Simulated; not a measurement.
# TiGa3, a composed functional: a self-consistent calculation at fixed positions

Program: an electronic-structure code (development build), plane waves with its own PAW datasets. The cell is strained, with displaced atoms. It was generated, and needn't be a real material.

## Input

Lengths are in Å, energies in eV and positions fractional. Keys for the starting density, mixing and convergence are left out.

```yaml
crystal:
  lattice:
    - [-0.012738, 3.873396, -0.013149]
    - [3.856889, -0.012738, -0.007534]
    - [1.930759, 1.945484, -4.508697]
  atoms:
    - { symbol: Ti, position: [0.998005, 0.958766, 0.036771], spin: 1.0 }
    - { symbol: Ga, position: [0.51979, 0.444285, 0.055767] }
    - { symbol: Ga, position: [0.693653, 0.298105, 0.519596] }
    - { symbol: Ga, position: [0.32019, 0.839367, 0.465583] }
kpoints:
  mp_grid: { grid: [5, 5, 4], shift: [0, 0, 0] }
magnetization:
  spin_polarized: true
scf:
  occupations: { method: fermi_dirac, width: 0.0118 }
hamiltonian:
  pseudopotentials: { kind: paw }
  xc:
    exchange: pbe
    correlation: pbe
    exx: [{ coeff: 0.184, omega: 0.935 }, { coeff: 0.105 }]
basis:
  ecutwfc: 420
```

## Result

- Free energy: -13849.6965 eV per cell, -3462.4241 eV per atom (its zero depends on the PAW datasets)
- Energy extrapolated to zero smearing: -13849.6965 eV per cell
- Valence electrons: 51
- k-points at the start of the run: 51
- Spin: collinear
- Total spin moment of the cell: about -0.1 μB

Electrons near each atom are the smooth valence density's integral over a sphere (radii in Å: Ti 1.40, Ga 1.40). The spheres may overlap, only waves up to 11 Å⁻¹ are summed, and the values aren't ionic charges. The spin moments are the program's own, from other spheres that don't overlap.

| Atom | Electrons | Spin moment, μB |
|---|---|---|
| Ti 1 | 10.83 | -0.06 |
| Ga 2 | 12.20 | 0.00 |
| Ga 3 | 12.15 | 0.00 |
| Ga 4 | 12.23 | 0.00 |

Long-wave Fourier components of the smooth valence density, as its integral over the cell times exp(-iG·r), in electrons:

| h k l | d, Å | Re | Im |
|---|---|---|---|
| 0 0 1 | 4.498 | -2.05 | -6.85 |
| 1 0 1 | 3.566 | 3.73 | 2.74 |
| 0 1 1 | 3.550 | -0.94 | -0.07 |
| 1 0 0 | 3.549 | -9.27 | 1.69 |
| 0 1 0 | 3.540 | 0.97 | -2.30 |
| 1 -1 0 | 2.742 | -1.22 | -11.9 |
| 1 1 1 | 2.724 | 0.55 | 5.92 |
| 1 0 2 | 2.379 | -1.04 | 3.22 |
| 0 1 2 | 2.372 | -4.83 | 2.58 |
| 1 0 -1 | 2.363 | 6.30 | -1.12 |
| 0 1 -1 | 2.363 | -5.04 | -0.21 |
| 1 -1 1 | 2.343 | 24.4 | -1.81 |
| 1 -1 -1 | 2.339 | 26.6 | 3.71 |
| 1 1 2 | 2.338 | 26.7 | -10.3 |

This state isn't known to be the ground state.
